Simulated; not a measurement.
# Cs, PBE: a self-consistent calculation at fixed positions

Program: an electronic-structure code (development build), plane waves with its own PAW datasets. The system is an isolated atom, molecule or cluster in a periodic box.

## Input

Lengths are in Å, energies in eV and positions fractional. Keys for the starting density, mixing and convergence are left out.

```yaml
crystal:
  lattice:
    - [5.401199, 0.0, 0.0]
    - [0.0, 9.651504, 0.0]
    - [0.0, 0.0, 9.558743]
  atoms:
    - { symbol: Cs, position: [0.905594, 0.643871, 0.899725] }
kpoints:
  mp_grid: { grid: [1, 1, 1], shift: [0.0, 0.0, 0.0] }
magnetization:
  spin_polarized: false
scf:
  occupations: { method: fermi_dirac }
  lower_state_search: "off"
hamiltonian:
  pseudopotentials: { kind: paw }
  xc: pbe
basis:
  ecutwfc: 420
```

## Result

- Free energy: -5670.6903 eV per cell, -5670.6903 eV per atom (its zero depends on the PAW datasets)
- Energy extrapolated to zero smearing: -5670.6210 eV per cell
- Valence electrons: 9
- k-points at the start of the run: 1
- Spin: not polarised

Electrons near each atom are the smooth valence density's integral over a sphere (radii in Å: Cs 1.40). The spheres may overlap, only waves up to 11 Å⁻¹ are summed, and the values aren't ionic charges.

| Atom | Electrons |
|---|---|
| Cs 1 | 6.66 |

Long-wave Fourier components of the smooth valence density, as its integral over the cell times exp(-iG·r), in electrons:

| h k l | d, Å | Re | Im |
|---|---|---|---|
| 0 1 0 | 9.652 | -4.83 | 6.13 |
| 0 0 1 | 9.559 | 6.29 | 4.58 |
| 0 1 1 | 6.792 | -6.65 | 1.87 |
| 0 1 -1 | 6.792 | -0.25 | 6.90 |
| 1 0 0 | 5.401 | 4.84 | 3.26 |
| 0 2 0 | 4.826 | -1.32 | -5.48 |
| 0 0 2 | 4.779 | 1.71 | 5.32 |
| 1 1 0 | 4.713 | -5.08 | 1.63 |
| 1 -1 0 | 4.713 | -0.39 | -5.32 |
| 1 0 1 | 4.702 | 1.82 | 5.01 |
| 1 0 -1 | 4.702 | 5.32 | -0.20 |
| 0 2 1 | 4.308 | 1.95 | -4.70 |
| 0 2 -1 | 4.308 | -3.88 | -3.29 |
| 0 1 2 | 4.283 | -4.74 | -1.76 |

This state isn't known to be the ground state.
